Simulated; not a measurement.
# V4Ru4, PBE: a self-consistent calculation at fixed positions

Program: an electronic-structure code (development build), plane waves with its own PAW datasets. The cell is disordered. It was generated, and needn't be a real material.

## Input

Lengths are in Å, energies in eV and positions fractional. Keys for the starting density, mixing and convergence are left out.

```yaml
crystal:
  lattice:
    - [5.315438, -0.109951, -0.649907]
    - [-0.845784, 5.118127, 0.203938]
    - [0.513293, -0.708924, 3.959536]
  atoms:
    - { symbol: V, position: [0.51228, 0.971762, 0.788737] }
    - { symbol: V, position: [0.071114, 0.231878, 0.196934] }
    - { symbol: V, position: [0.338943, 0.336519, 0.707326] }
    - { symbol: V, position: [0.349641, 0.657083, 0.296815] }
    - { symbol: Ru, position: [0.119497, 0.676676, 0.801846] }
    - { symbol: Ru, position: [0.740364, 0.448165, 0.450309] }
    - { symbol: Ru, position: [0.727504, 0.679522, 0.001294] }
    - { symbol: Ru, position: [0.944096, 0.015362, 0.652572] }
kpoints:
  mp_grid: { grid: [4, 4, 5], shift: [0.5, 0.5, 0.0] }
magnetization:
  spin_polarized: false
scf:
  occupations: { method: fermi_dirac }
  lower_state_search: "off"
hamiltonian:
  pseudopotentials: { kind: paw }
  xc: pbe
basis:
  ecutwfc: 420
```

## Result

- Free energy: -35157.2631 eV per cell, -4394.6579 eV per atom (its zero depends on the PAW datasets)
- Energy extrapolated to zero smearing: -35157.1064 eV per cell
- Valence electrons: 116
- k-points at the start of the run: 40
- Spin: not polarised

Electrons near each atom are the smooth valence density's integral over a sphere (radii in Å: V 1.40, Ru 1.40). The spheres may overlap, only waves up to 11 Å⁻¹ are summed, and the values aren't ionic charges.

| Atom | Electrons |
|---|---|
| V 1 | 12.81 |
| V 2 | 12.84 |
| V 3 | 13.13 |
| V 4 | 13.00 |
| Ru 5 | 16.18 |
| Ru 6 | 15.69 |
| Ru 7 | 16.04 |
| Ru 8 | 15.83 |

Long-wave Fourier components of the smooth valence density, as its integral over the cell times exp(-iG·r), in electrons:

| h k l | d, Å | Re | Im |
|---|---|---|---|
| 1 0 0 | 5.261 | 6.28 | -0.17 |
| 0 1 0 | 5.038 | -10.6 | 9.09 |
| 1 -1 0 | 4.036 | 10.0 | 6.18 |
| 0 0 1 | 4.006 | -2.37 | 17.6 |
| 0 1 -1 | 3.404 | 7.19 | -1.45 |
| 1 1 0 | 3.340 | 1.51 | -4.57 |
| 1 0 -1 | 3.216 | -3.90 | -0.55 |
| 1 0 1 | 3.159 | 2.28 | -1.20 |
| 1 -1 1 | 3.014 | 11.1 | 1.26 |
| 0 1 1 | 2.922 | -1.50 | 25.9 |
| 1 1 -1 | 2.724 | 6.83 | 7.39 |
| 1 -1 -1 | 2.698 | -6.80 | 4.58 |
| 2 0 0 | 2.631 | -3.03 | 0.49 |
| 2 -1 0 | 2.535 | 23.5 | 8.74 |

This state isn't known to be the ground state.
